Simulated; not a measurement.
# P4Sc2Rb2, Hartree-Fock: a self-consistent calculation at fixed positions

Program: an electronic-structure code (development build), plane waves with its own PAW datasets. The cell is a known structure type with other elements put in, then strained and with its atoms displaced. It was generated, and needn't be a real material.

## Input

Lengths are in Å, energies in eV and positions fractional. Keys for the starting density, mixing and convergence are left out.

```yaml
crystal:
  lattice:
    - [3.536428, 0.019067, -0.015643]
    - [-1.751702, 3.128864, -0.050176]
    - [-0.061522, -0.263387, 14.175074]
  atoms:
    - { symbol: P, position: [0.363066, 0.677852, 0.083448] }
    - { symbol: P, position: [0.663867, 0.326845, 0.582251] }
    - { symbol: P, position: [0.332468, 0.687087, 0.421532] }
    - { symbol: P, position: [0.666442, 0.328631, 0.914239] }
    - { symbol: Sc, position: [0.984029, 0.986787, 0.995164] }
    - { symbol: Sc, position: [0.007394, 0.003019, 0.500391] }
    - { symbol: Rb, position: [0.679662, 0.356825, 0.25566] }
    - { symbol: Rb, position: [0.327528, 0.656108, 0.754246] }
kpoints:
  mp_grid: { grid: [4, 4, 1], shift: [0, 0, 0] }
magnetization:
  spin_polarized: false
scf:
  occupations: { method: fermi_dirac, width: 0.0143 }
hamiltonian:
  pseudopotentials: { kind: paw }
  xc: hf
basis:
  ecutwfc: 420
```

## Result

The hybrid ran on the mesh above. Its free energy and density were then corrected to a 6×6×2 mesh, by adding the change that a PBE run showed between the two meshes.

- Free energy: -13647.3091 eV per cell, -1705.9136 eV per atom (its zero depends on the PAW datasets)
- Valence electrons: 60
- k-points at the start of the run: 10
- Spin: not polarised

Electrons near each atom are the smooth valence density's integral over a sphere (radii in Å: P 1.39, Sc 1.40, Rb 1.40). The spheres may overlap, only waves up to 11 Å⁻¹ are summed, and the values aren't ionic charges.

| Atom | Electrons |
|---|---|
| P 1 | 4.71 |
| P 2 | 4.78 |
| P 3 | 4.87 |
| P 4 | 4.87 |
| Sc 5 | 10.21 |
| Sc 6 | 10.34 |
| Rb 7 | 7.56 |
| Rb 8 | 7.58 |

Long-wave Fourier components of the smooth valence density, as its integral over the cell times exp(-iG·r), in electrons:

| h k l | d, Å | Re | Im |
|---|---|---|---|
| 0 0 1 | 14.167 | -0.17 | 0.52 |
| 0 0 2 | 7.084 | 13.1 | 1.45 |
| 0 0 3 | 4.723 | -0.51 | 0.83 |
| 0 0 4 | 3.542 | 18.9 | -0.35 |
| 0 1 0 | 3.137 | 4.32 | 0.74 |
| 1 0 0 | 3.094 | 4.68 | 0.64 |
| 0 1 -1 | 3.087 | 3.39 | 0.44 |
| 1 -1 0 | 3.067 | 4.85 | -0.15 |
| 1 0 -1 | 3.039 | -4.79 | 0.85 |
| 0 1 1 | 3.039 | -3.65 | 1.13 |
| 1 0 1 | 3.007 | 4.31 | 1.08 |
| 1 -1 1 | 3.004 | -4.03 | 0.69 |
| 1 -1 -1 | 2.991 | 4.76 | 0.70 |
| 0 1 -2 | 2.908 | 15.3 | 0.27 |

This state isn't known to be the ground state.
